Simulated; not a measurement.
# Ga8Cd4S16, r2SCAN: a self-consistent calculation at fixed positions

Program: an electronic-structure code (development build), plane waves with its own PAW datasets. The cell is disordered. It was generated, and needn't be a real material.

## Input

Lengths are in Å, energies in eV and positions fractional. Keys for the starting density, mixing and convergence are left out.

```yaml
crystal:
  lattice:
    - [10.092862, 1.127487, 2.498892]
    - [-0.489929, 8.885395, 1.81193]
    - [-1.298113, 0.519163, 7.119121]
  atoms:
    - { symbol: Ga, position: [0.5528, 0.904771, 0.787845] }
    - { symbol: Ga, position: [0.177051, 0.729613, 0.685779] }
    - { symbol: Ga, position: [0.484224, 0.409351, 0.207349] }
    - { symbol: Ga, position: [0.146674, 0.886967, 0.280646] }
    - { symbol: Ga, position: [0.006632, 0.816831, 0.979612] }
    - { symbol: Ga, position: [0.780379, 0.785585, 0.245827] }
    - { symbol: Ga, position: [0.781949, 0.044064, 0.867734] }
    - { symbol: Ga, position: [0.029935, 0.409417, 0.237672] }
    - { symbol: Cd, position: [0.332166, 0.725388, 0.035474] }
    - { symbol: Cd, position: [0.248108, 0.489098, 0.457613] }
    - { symbol: Cd, position: [0.153403, 0.123496, 0.844223] }
    - { symbol: Cd, position: [0.451292, 0.160992, 0.990486] }
    - { symbol: S, position: [0.763444, 0.361806, 0.85148] }
    - { symbol: S, position: [0.561134, 0.364231, 0.62426] }
    - { symbol: S, position: [0.767619, 0.957081, 0.521167] }
    - { symbol: S, position: [0.701278, 0.579181, 0.047743] }
    - { symbol: S, position: [0.013208, 0.010793, 0.56796] }
    - { symbol: S, position: [0.526482, 0.964961, 0.383134] }
    - { symbol: S, position: [0.705674, 0.20555, 0.223849] }
    - { symbol: S, position: [0.230015, 0.417792, 0.906197] }
    - { symbol: S, position: [0.95906, 0.136087, 0.166182] }
    - { symbol: S, position: [0.388772, 0.172269, 0.577288] }
    - { symbol: S, position: [0.53459, 0.674177, 0.322758] }
    - { symbol: S, position: [0.780912, 0.445273, 0.413231] }
    - { symbol: S, position: [0.705505, 0.660192, 0.652226] }
    - { symbol: S, position: [0.235849, 0.171286, 0.287145] }
    - { symbol: S, position: [0.96789, 0.598761, 0.570187] }
    - { symbol: S, position: [0.444985, 0.628306, 0.692202] }
kpoints:
  mp_grid: { grid: [2, 2, 3], shift: [0.5, 0.5, 0.0] }
magnetization:
  spin_polarized: false
scf:
  occupations: { method: gaussian, width: 0.0141 }
  lower_state_search: "off"
hamiltonian:
  pseudopotentials: { kind: paw }
  xc: r2scan
basis:
  ecutwfc: 500
```

## Result

- Free energy: -77873.2418 eV per cell, -2781.1872 eV per atom (its zero depends on the PAW datasets)
- Energy extrapolated to zero smearing: -77873.2413 eV per cell
- Valence electrons: 280
- k-points at the start of the run: 6
- Spin: not polarised

Electrons near each atom are the smooth valence density's integral over a sphere (radii in Å: Ga 1.40, Cd 1.40, S 1.32). The spheres may overlap, only waves up to 11 Å⁻¹ are summed, and the values aren't ionic charges.

| Atom | Electrons |
|---|---|
| Ga 1 | 11.58 |
| Ga 2 | 11.63 |
| Ga 3 | 11.60 |
| Ga 4 | 11.62 |
| Ga 5 | 11.60 |
| Ga 6 | 11.58 |
| Ga 7 | 11.57 |
| Ga 8 | 11.50 |
| Cd 9 | 18.57 |
| Cd 10 | 18.52 |
| Cd 11 | 18.46 |
| Cd 12 | 18.48 |
| S 13 | 4.91 |
| S 14 | 4.95 |
| S 15 | 4.98 |
| S 16 | 4.97 |
| S 17 | 5.02 |
| S 18 | 4.97 |
| S 19 | 4.93 |
| S 20 | 5.05 |
| S 21 | 5.02 |
| S 22 | 5.02 |
| S 23 | 5.00 |
| S 24 | 4.94 |
| S 25 | 4.95 |
| S 26 | 5.00 |
| S 27 | 4.97 |
| S 28 | 4.98 |

Long-wave Fourier components of the smooth valence density, as the integral over the cell of the density times exp(-iG·r), in electrons:

| h k l | d, Å | Re | Im |
|---|---|---|---|
| 1 0 0 | 10.395 | -8.72 | -31.7 |
| 0 1 0 | 8.698 | 9.26 | 11.5 |
| 1 1 0 | 6.971 | 8.22 | 22.2 |
| 0 0 1 | 6.968 | 25.3 | -6.45 |
| 1 -1 0 | 6.407 | 10.5 | 2.95 |
| 0 1 1 | 6.339 | 30.6 | 19.3 |
| 1 0 1 | 5.908 | -6.12 | -6.85 |
| 1 1 1 | 5.675 | 11.5 | -9.32 |
| 1 0 -1 | 5.675 | -12.2 | 0.96 |
| 2 0 0 | 5.198 | -11.8 | -14.4 |
| 1 -1 -1 | 5.182 | 0.76 | -7.77 |
| 0 1 -1 | 4.837 | 31.0 | -32.5 |
| 2 1 0 | 4.640 | 13.1 | -26.9 |
| 1 1 -1 | 4.415 | 6.92 | -7.00 |

This state isn't known to be the ground state.
